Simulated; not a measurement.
# Au16Tm8In8, revPBE: a self-consistent calculation at fixed positions

Program: an electronic-structure code (development build), plane waves with its own PAW datasets. The cell is strained, with displaced atoms. It was generated, and needn't be a real material.

## Input

Lengths are in Å, energies in eV and positions fractional. Keys for the starting density, mixing and convergence are left out.

```yaml
crystal:
  lattice:
    - [-0.017704, 6.791554, 6.770265]
    - [10.149283, -3.363326, -0.059007]
    - [6.780907, 6.770807, 0.003043]
  atoms:
    - { symbol: Au, position: [0.240589, 0.117895, 0.071082] }
    - { symbol: Au, position: [0.252531, 0.115929, 0.572042] }
    - { symbol: Au, position: [0.740088, 0.619731, 0.322085] }
    - { symbol: Au, position: [0.766716, 0.642398, 0.796828] }
    - { symbol: Au, position: [0.757376, 0.123749, 0.059264] }
    - { symbol: Au, position: [0.757487, 0.124248, 0.571248] }
    - { symbol: Au, position: [0.257054, 0.622483, 0.305224] }
    - { symbol: Au, position: [0.271749, 0.639763, 0.799293] }
    - { symbol: Au, position: [0.745777, 0.357626, 0.186637] }
    - { symbol: Au, position: [0.744863, 0.380944, 0.681315] }
    - { symbol: Au, position: [0.254029, 0.890028, 0.411784] }
    - { symbol: Au, position: [0.228593, 0.858705, 0.952172] }
    - { symbol: Au, position: [0.251332, 0.376896, 0.186642] }
    - { symbol: Au, position: [0.254539, 0.374749, 0.677992] }
    - { symbol: Au, position: [0.752466, 0.876375, 0.438667] }
    - { symbol: Au, position: [0.747464, 0.869207, 0.936213] }
    - { symbol: Tm, position: [0.500085, 0.246464, 0.13656] }
    - { symbol: Tm, position: [0.503224, 0.245395, 0.623275] }
    - { symbol: Tm, position: [0.01069, 0.752586, 0.379577] }
    - { symbol: Tm, position: [0.9976, 0.746867, 0.878155] }
    - { symbol: Tm, position: [0.007182, 0.250129, 0.113688] }
    - { symbol: Tm, position: [0.995489, 0.260846, 0.624522] }
    - { symbol: Tm, position: [0.506015, 0.761814, 0.367172] }
    - { symbol: Tm, position: [0.484254, 0.737294, 0.889723] }
    - { symbol: In, position: [0.005537, 0.999461, 0.999582] }
    - { symbol: In, position: [0.000944, 0.996824, 0.505061] }
    - { symbol: In, position: [0.503241, 0.495337, 0.267901] }
    - { symbol: In, position: [0.477033, 0.491596, 0.768397] }
    - { symbol: In, position: [0.510582, 0.010343, 0.987437] }
    - { symbol: In, position: [0.4903, 0.004184, 0.487696] }
    - { symbol: In, position: [0.998448, 0.499483, 0.249117] }
    - { symbol: In, position: [0.994719, 0.499433, 0.748952] }
kpoints:
  mp_grid: { grid: [3, 3, 3], shift: [0.5, 0.0, 0.0] }
magnetization:
  spin_polarized: false
scf:
  occupations: { method: fermi_dirac }
  lower_state_search: "off"
hamiltonian:
  pseudopotentials: { kind: paw }
  xc: revpbe
basis:
  ecutwfc: 420
```

## Result

- Free energy: -358755.7588 eV per cell, -11211.1175 eV per atom (its zero depends on the PAW datasets)
- Energy extrapolated to zero smearing: -358754.1524 eV per cell
- Valence electrons: 592
- k-points at the start of the run: 14
- Spin: not polarised

Electrons near each atom are the smooth valence density's integral over a sphere (radii in Å: Au 1.40, Tm 1.40, In 1.40). The spheres may overlap, only waves up to 11 Å⁻¹ are summed, and the values aren't ionic charges.

| Atom | Electrons |
|---|---|
| Au 1 | 17.96 |
| Au 2 | 17.99 |
| Au 3 | 17.95 |
| Au 4 | 17.95 |
| Au 5 | 17.99 |
| Au 6 | 17.95 |
| Au 7 | 17.97 |
| Au 8 | 17.98 |
| Au 9 | 18.00 |
| Au 10 | 17.96 |
| Au 11 | 18.05 |
| Au 12 | 17.95 |
| Au 13 | 17.95 |
| Au 14 | 17.97 |
| Au 15 | 17.92 |
| Au 16 | 17.93 |
| Tm 17 | 21.07 |
| Tm 18 | 21.06 |
| Tm 19 | 21.10 |
| Tm 20 | 21.06 |
| Tm 21 | 21.05 |
| Tm 22 | 21.07 |
| Tm 23 | 21.05 |
| Tm 24 | 21.10 |
| In 25 | 11.54 |
| In 26 | 11.56 |
| In 27 | 11.56 |
| In 28 | 11.54 |
| In 29 | 11.55 |
| In 30 | 11.60 |
| In 31 | 11.55 |
| In 32 | 11.52 |

Long-wave Fourier components of the smooth valence density, as the integral over the cell of the density times exp(-iG·r), in electrons:

| h k l | d, Å | Re | Im |
|---|---|---|---|
| 0 1 1 | 8.179 | 0.59 | -1.14 |
| 1 0 1 | 8.173 | -1.37 | 1.91 |
| 1 -1 0 | 7.839 | -0.86 | -1.17 |
| 0 1 0 | 7.746 | 3.10 | 0.94 |
| 1 0 0 | 6.738 | 0.39 | -3.41 |
| 1 1 1 | 6.186 | 2.93 | -0.20 |
| 0 0 1 | 6.178 | -0.58 | -3.54 |
| 0 2 1 | 5.197 | -4.76 | -9.69 |
| 1 -1 1 | 5.189 | -1.63 | 9.26 |
| 1 1 2 | 4.791 | 0.29 | -0.55 |
| 1 -2 0 | 4.775 | -0.02 | -10.7 |
| 1 -2 -1 | 4.590 | -1.38 | 4.35 |
| 2 -1 1 | 4.587 | 7.73 | -3.95 |
| 2 0 1 | 4.574 | -13.4 | -2.84 |

This state isn't known to be the ground state. Spin polarisation was switched off, and a magnetic state may lie much lower.
